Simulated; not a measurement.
# Gd2Zr4Au4, LDA +U: a self-consistent calculation at fixed positions

Program: an electronic-structure code (development build), plane waves with its own PAW datasets. The cell is a known structure type with other elements put in, at an estimated volume. It was generated, and needn't be a real material.

## Input

Lengths are in Å, energies in eV and positions fractional. Keys for the starting density, mixing and convergence are left out.

```yaml
crystal:
  lattice:
    - [7.5265876, 0.0, 0.0]
    - [0.0, 7.5265876, 0.0]
    - [0.0, 0.0, 3.58907117]
  atoms:
    - { symbol: Gd, position: [0.0, 0.0, 0.0], spin: 7.0 }
    - { symbol: Gd, position: [0.5, 0.5, 0.0], spin: -7.0 }
    - { symbol: Zr, position: [0.1703, 0.6703, 0.5] }
    - { symbol: Zr, position: [0.3297, 0.1703, 0.5] }
    - { symbol: Zr, position: [0.8297, 0.3297, 0.5] }
    - { symbol: Zr, position: [0.6703, 0.8297, 0.5] }
    - { symbol: Au, position: [0.3717, 0.8717, 0.0] }
    - { symbol: Au, position: [0.1283, 0.3717, 0.0] }
    - { symbol: Au, position: [0.6283, 0.1283, 0.0] }
    - { symbol: Au, position: [0.8717, 0.6283, 0.0] }
kpoints:
  mp_grid: { grid: [3, 3, 5], shift: [0.5, 0.5, 0.5] }
magnetization:
  spin_polarized: true
  magnetic_field: -2.47
scf:
  occupations: { method: fermi_dirac }
hamiltonian:
  pseudopotentials: { kind: paw }
  xc: lda
  hubbard:
    projectors: all-electron-ortho-atomic
    sites: [{ species: Gd, l: f, u: 4.81, j: 0.62 }]
basis:
  ecutwfc: 420
```

## Result

- Free energy: -86027.6809 eV per cell, -8602.7681 eV per atom (its zero depends on the PAW datasets)
- Energy extrapolated to zero smearing: -86027.4857 eV per cell
- Valence electrons: 160
- k-points at the start of the run: 9
- Spin: collinear
- Total spin moment of the cell: about 0.0 μB

Electrons near each atom are the smooth valence density's integral over a sphere (radii in Å: Gd 1.40, Zr 1.40, Au 1.40). The spheres may overlap, only waves up to 11 Å⁻¹ are summed, and the values aren't ionic charges. The spin moments are the program's own, from other spheres that don't overlap.

| Atom | Electrons | Spin moment, μB |
|---|---|---|
| Gd 1 | 15.91 | 7.14 |
| Gd 2 | 15.91 | -7.14 |
| Zr 3 | 10.07 | 0.00 |
| Zr 4 | 10.07 | 0.00 |
| Zr 5 | 10.07 | 0.00 |
| Zr 6 | 10.07 | 0.00 |
| Au 7 | 18.16 | 0.00 |
| Au 8 | 18.16 | 0.00 |
| Au 9 | 18.16 | 0.00 |
| Au 10 | 18.16 | 0.00 |

Long-wave Fourier components of the smooth valence density, as its integral over the cell times exp(-iG·r), in electrons:

| h k l | d, Å | Re | Im |
|---|---|---|---|
| 1 1 0 | 5.322 | -10.1 | 0.00 |
| 1 -1 0 | 5.322 | -10.1 | 0.00 |
| 0 2 0 | 3.763 | 6.28 | 0.00 |
| 2 0 0 | 3.763 | 6.28 | 0.00 |
| 0 0 1 | 3.589 | 49.1 | 0.00 |
| 1 2 0 | 3.366 | 17.3 | 0.00 |
| 1 -2 0 | 3.366 | -17.3 | 0.00 |
| 2 1 0 | 3.366 | -17.3 | 0.00 |
| 2 -1 0 | 3.366 | 17.3 | 0.00 |
| 1 1 1 | 2.976 | 3.84 | 0.00 |
| 1 1 -1 | 2.976 | 3.84 | 0.00 |
| 1 -1 1 | 2.976 | 3.84 | 0.00 |
| 1 -1 -1 | 2.976 | 3.84 | 0.00 |
| 2 2 0 | 2.661 | 24.3 | 0.00 |

This state isn't known to be the ground state.
